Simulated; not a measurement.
# Na2Fe2O4, PBE +U: a self-consistent calculation at fixed positions

Program: an electronic-structure code (development build), plane waves with its own PAW datasets. The cell is disordered. It was generated, and needn't be a real material.

## Input

Lengths are in Å, energies in eV and positions fractional. Keys for the starting density, mixing and convergence are left out.

```yaml
crystal:
  lattice:
    - [3.893907, 0.273126, -1.683586]
    - [-0.06844, 4.822628, -0.365688]
    - [3.586589, 0.508055, 3.237111]
  atoms:
    - { symbol: Na, position: [0.585615, 0.915212, 0.545702] }
    - { symbol: Na, position: [0.51605, 0.316023, 0.14341] }
    - { symbol: Fe, position: [0.000429, 0.208817, 0.631902] }
    - { symbol: Fe, position: [0.445648, 0.436172, 0.671406] }
    - { symbol: O, position: [0.159908, 0.922434, 0.258979] }
    - { symbol: O, position: [0.592219, 0.761734, 0.005521] }
    - { symbol: O, position: [0.072845, 0.593394, 0.123981] }
    - { symbol: O, position: [0.012893, 0.704059, 0.825475] }
kpoints:
  mp_grid: { grid: [5, 4, 4], shift: [0.5, 0.0, 0.5] }
magnetization:
  spin_polarized: false
scf:
  occupations: { method: fermi_dirac }
hamiltonian:
  pseudopotentials: { kind: paw }
  xc: pbe
  hubbard:
    projectors: atomic
    sites:
      - { species: Fe, l: d, u_eff: 1.21 }
      - { species: O, l: p, u_eff: 3.6 }
basis:
  ecutwfc: 420
```

## Result

- Free energy: -14179.0144 eV per cell, -1772.3768 eV per atom (its zero depends on the PAW datasets)
- Energy extrapolated to zero smearing: -14178.8553 eV per cell
- Valence electrons: 74
- k-points at the start of the run: 40
- Spin: not polarised

Electrons near each atom are the smooth valence density's integral over a sphere (radii in Å: Na 1.40, Fe 1.40, O 0.95). The spheres may overlap, only waves up to 11 Å⁻¹ are summed, and the values aren't ionic charges.

| Atom | Electrons |
|---|---|
| Na 1 | 8.68 |
| Na 2 | 8.75 |
| Fe 3 | 15.43 |
| Fe 4 | 15.64 |
| O 5 | 5.47 |
| O 6 | 5.48 |
| O 7 | 5.45 |
| O 8 | 5.53 |

Eigenvalues of the Hubbard occupation matrices (for one spin):

- Fe 3 3d: 0.57 0.64 0.72 0.75 0.89
- Fe 4 3d: 0.52 0.61 0.78 0.81 0.87
- O 5 2p: 0.76 0.85 0.95
- O 6 2p: 0.60 0.94 0.97
- O 7 2p: 0.68 0.85 0.95
- O 8 2p: 0.74 0.84 0.94

Long-wave Fourier components of the smooth valence density, as its integral over the cell times exp(-iG·r), in electrons:

| h k l | d, Å | Re | Im |
|---|---|---|---|
| 0 1 0 | 4.821 | -6.34 | -6.17 |
| 0 0 1 | 4.411 | -7.15 | 13.4 |
| 1 0 0 | 3.850 | -5.04 | -4.06 |
| 1 0 1 | 3.788 | -2.40 | 1.46 |
| 0 1 1 | 3.271 | -0.38 | 4.84 |
| 0 1 -1 | 3.237 | -14.3 | 17.0 |
| 1 1 0 | 3.116 | 6.10 | 4.87 |
| 1 1 1 | 3.097 | -0.04 | 10.8 |
| 1 -1 0 | 2.912 | 9.80 | 4.64 |
| 1 -1 1 | 2.873 | -19.3 | -3.96 |
| 1 0 -1 | 2.440 | 0.87 | -1.12 |
| 0 2 0 | 2.410 | -6.11 | 10.3 |
| 1 0 2 | 2.392 | -7.13 | 15.9 |
| 1 1 -1 | 2.211 | -3.48 | 5.20 |

This state isn't known to be the ground state.
